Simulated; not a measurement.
# LiCuO2, PBE: a self-consistent calculation at fixed positions

Program: an electronic-structure code (development build), plane waves with its own PAW datasets. The cell is a known structure type with other elements put in, at an estimated volume. It was generated, and needn't be a real material.

## Input

Lengths are in Å, energies in eV and positions fractional. Keys for the starting density, mixing and convergence are left out.

```yaml
crystal:
  lattice:
    - [1.41664731, 2.45370356, 0.0]
    - [-1.41664731, 2.45370356, 0.0]
    - [0.0, -1.63580171, 4.71430993]
  atoms:
    - { symbol: Li, position: [0.0, 0.0, 0.0] }
    - { symbol: Cu, position: [0.5, 0.5, 0.5], spin: 1, spin_axis: [1.0, 0.0, 0.0] }
    - { symbol: O, position: [0.2397, 0.2397, 0.7191] }
    - { symbol: O, position: [0.7603, 0.7603, 0.2809] }
kpoints:
  mp_grid: { grid: [7, 7, 4], shift: [0.5, 0.5, 0.5] }
magnetization:
  noncollinear: true
  spin_orbit: false
  spin_spiral: { q: [0.166667, 0.0, 0.0] }
scf:
  occupations: { method: fermi_dirac }
hamiltonian:
  pseudopotentials: { kind: paw }
  xc: pbe
basis:
  ecutwfc: 420
```

## Result

- Free energy: -7963.6313 eV per cell, -1990.9078 eV per atom (its zero depends on the PAW datasets)
- Energy extrapolated to zero smearing: -7963.6207 eV per cell
- Valence electrons: 34
- k-points at the start of the run: 98
- Spin: spinor wavefunctions

Electrons near each atom are the smooth valence density's integral over a sphere (radii in Å: Li 1.40, Cu 1.40, O 0.95). The spheres may overlap, only waves up to 11 Å⁻¹ are summed, and the values aren't ionic charges. The spin moments are the program's own, under a smooth weight round each atom that overlaps its neighbours', so an atom can show some of a neighbour's spin and they needn't add up to the total. Each is in the spiral's frame at its atom.

| Atom | Electrons | Spin moment (x, y, z), μB |
|---|---|---|
| Li 1 | 3.33 | 0.07, 0.00, 0.00 |
| Cu 2 | 19.74 | 0.99, 0.00, 0.00 |
| O 3 | 5.72 | 0.48, -0.03, 0.00 |
| O 4 | 5.72 | 0.48, 0.03, 0.00 |

Long-wave Fourier components of the smooth valence density, as its integral over the cell times exp(-iG·r), in electrons:

| h k l | d, Å | Re | Im |
|---|---|---|---|
| 0 0 1 | 4.714 | -16.4 | 0.00 |
| 1 0 0 | 2.418 | -10.7 | 0.00 |
| 1 1 -1 | 2.418 | -10.7 | 0.00 |
| 0 1 0 | 2.418 | -10.7 | 0.00 |
| 0 0 2 | 2.357 | 7.51 | 0.00 |
| 1 0 -1 | 2.318 | 7.00 | 0.00 |
| 0 1 -1 | 2.318 | 7.00 | 0.00 |
| 1 1 0 | 2.318 | 7.00 | 0.00 |
| 1 0 1 | 2.016 | 18.8 | 0.00 |
| 0 1 1 | 2.016 | 18.8 | 0.00 |
| 1 1 -2 | 2.016 | 18.8 | 0.00 |
| 0 1 -2 | 1.853 | -7.50 | 0.00 |
| 1 0 -2 | 1.853 | -7.50 | 0.00 |
| 1 1 1 | 1.853 | -7.50 | 0.00 |

This state isn't known to be the ground state.
